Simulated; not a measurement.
# Ag6As2O8, a composed functional: a self-consistent calculation at fixed positions

Program: an electronic-structure code (development build), plane waves with its own PAW datasets. The cell is a known structure type with other elements put in, at an estimated volume. It was generated, and needn't be a real material.

## Input

Lengths are in Å, energies in eV and positions fractional. Keys for the starting density, mixing and convergence are left out.

```yaml
crystal:
  lattice:
    - [6.08802, 0.0, 0.0]
    - [0.0, 6.08802, 0.0]
    - [0.0, 0.0, 6.08802]
  atoms:
    - { symbol: Ag, position: [0.25, 0.0, 0.5] }
    - { symbol: Ag, position: [0.5, 0.25, 0.0] }
    - { symbol: Ag, position: [0.75, 0.0, 0.5] }
    - { symbol: Ag, position: [0.5, 0.75, 0.0] }
    - { symbol: Ag, position: [0.0, 0.5, 0.25] }
    - { symbol: Ag, position: [0.0, 0.5, 0.75] }
    - { symbol: As, position: [0.0, 0.0, 0.0] }
    - { symbol: As, position: [0.5, 0.5, 0.5] }
    - { symbol: O, position: [0.1486, 0.1486, 0.1486] }
    - { symbol: O, position: [0.6486, 0.3514, 0.3514] }
    - { symbol: O, position: [0.8514, 0.8514, 0.1486] }
    - { symbol: O, position: [0.3514, 0.6486, 0.3514] }
    - { symbol: O, position: [0.1486, 0.8514, 0.8514] }
    - { symbol: O, position: [0.6486, 0.6486, 0.6486] }
    - { symbol: O, position: [0.8514, 0.1486, 0.8514] }
    - { symbol: O, position: [0.3514, 0.3514, 0.6486] }
kpoints:
  mp_grid: { grid: [3, 3, 3], shift: [0.5, 0.5, 0.5] }
magnetization:
  spin_polarized: false
scf:
  occupations: { method: gaussian, width: 0.0881 }
  lower_state_search: "off"
hamiltonian:
  pseudopotentials: { kind: paw }
  xc: { exchange: { slater: 0.3, rpw86: 0.7 }, correlation: pbe }
basis:
  ecutwfc: 420
```

## Result

- Free energy: -59597.3767 eV per cell, -3724.8360 eV per atom (its zero depends on the PAW datasets)
- Energy extrapolated to zero smearing: -59597.3767 eV per cell
- Valence electrons: 192
- k-points at the start of the run: 4
- Spin: not polarised

Electrons near each atom are the smooth valence density's integral over a sphere (radii in Å: Ag 1.40, As 1.40, O 0.95). The spheres may overlap, only waves up to 11 Å⁻¹ are summed, and the values aren't ionic charges.

| Atom | Electrons |
|---|---|
| Ag 1 | 17.87 |
| Ag 2 | 17.87 |
| Ag 3 | 17.87 |
| Ag 4 | 17.87 |
| Ag 5 | 17.87 |
| Ag 6 | 17.87 |
| As 7 | 18.96 |
| As 8 | 18.96 |
| O 9 | 5.90 |
| O 10 | 5.90 |
| O 11 | 5.90 |
| O 12 | 5.90 |
| O 13 | 5.90 |
| O 14 | 5.90 |
| O 15 | 5.90 |
| O 16 | 5.90 |

Long-wave Fourier components of the smooth valence density, as its integral over the cell times exp(-iG·r), in electrons:

| h k l | d, Å | Re | Im |
|---|---|---|---|
| 0 1 1 | 4.305 | 7.72 | 0.00 |
| 0 1 -1 | 4.305 | 7.72 | 0.00 |
| 1 0 1 | 4.305 | 7.72 | 0.00 |
| 1 0 -1 | 4.305 | 7.72 | 0.00 |
| 1 1 0 | 4.305 | 7.72 | 0.00 |
| 1 -1 0 | 4.305 | 7.72 | 0.00 |
| 0 0 2 | 3.044 | 34.9 | 0.00 |
| 0 2 0 | 3.044 | 34.9 | 0.00 |
| 2 0 0 | 3.044 | 34.9 | 0.00 |
| 0 1 2 | 2.723 | 47.0 | 0.00 |
| 0 1 -2 | 2.723 | 47.0 | 0.00 |
| 0 2 1 | 2.723 | -47.0 | 0.00 |
| 0 2 -1 | 2.723 | -47.0 | 0.00 |
| 1 0 2 | 2.723 | -47.0 | 0.00 |

This state isn't known to be the ground state.
